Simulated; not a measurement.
# Te2CeAg2, revPBE: a self-consistent calculation at fixed positions

Program: an electronic-structure code (development build), plane waves with its own PAW datasets. The cell is a known structure type with other elements put in, at an estimated volume. It was generated, and needn't be a real material.

## Input

Lengths are in Å, energies in eV and positions fractional. Keys for the starting density, mixing and convergence are left out.

```yaml
crystal:
  lattice:
    - [0.0, 4.751801, 0.0]
    - [4.751801, 0.0, 0.0]
    - [2.3759, 2.3759, -5.952338]
  atoms:
    - { symbol: Te, position: [0.378, 0.378, 0.244] }
    - { symbol: Te, position: [0.622, 0.622, 0.756] }
    - { symbol: Ce, position: [0.0, 0.0, 0.0] }
    - { symbol: Ag, position: [0.75, 0.25, 0.5] }
    - { symbol: Ag, position: [0.25, 0.75, 0.5] }
kpoints:
  mp_grid: { grid: [4, 4, 3], shift: [0.5, 0.5, 0.0] }
magnetization:
  spin_polarized: false
scf:
  occupations: { method: fermi_dirac, width: 0.0437 }
  lower_state_search: "off"
hamiltonian:
  pseudopotentials: { kind: paw }
  xc: revpbe
basis:
  ecutwfc: 420
```

## Result

- Free energy: -35748.3761 eV per cell, -7149.6752 eV per atom (its zero depends on the PAW datasets)
- Energy extrapolated to zero smearing: -35748.3139 eV per cell
- Valence electrons: 82
- k-points at the start of the run: 16
- Spin: not polarised

Electrons near each atom are the smooth valence density's integral over a sphere (radii in Å: Te 1.40, Ce 1.40, Ag 1.40). The spheres may overlap, only waves up to 11 Å⁻¹ are summed, and the values aren't ionic charges.

| Atom | Electrons |
|---|---|
| Te 1 | 14.17 |
| Te 2 | 14.17 |
| Ce 3 | 9.23 |
| Ag 4 | 18.08 |
| Ag 5 | 18.08 |

Long-wave Fourier components of the smooth valence density, as its integral over the cell times exp(-iG·r), in electrons:

| h k l | d, Å | Re | Im |
|---|---|---|---|
| 0 0 1 | 5.952 | -23.9 | 0.00 |
| 0 1 0 | 4.413 | -10.3 | 0.00 |
| 0 1 1 | 4.413 | -10.2 | 0.00 |
| 1 0 0 | 4.413 | -10.3 | 0.00 |
| 1 0 1 | 4.413 | -10.2 | 0.00 |
| 1 1 1 | 3.360 | -1.29 | 0.00 |
| 1 -1 0 | 3.360 | -1.29 | 0.00 |
| 0 1 2 | 3.046 | 17.3 | 0.00 |
| 0 1 -1 | 3.046 | 17.3 | 0.00 |
| 1 0 2 | 3.046 | 17.3 | 0.00 |
| 1 0 -1 | 3.046 | 17.3 | 0.00 |
| 0 0 2 | 2.976 | 11.2 | 0.00 |
| 1 1 0 | 2.926 | 29.9 | 0.00 |
| 1 1 2 | 2.926 | 29.9 | 0.00 |

This state isn't known to be the ground state.
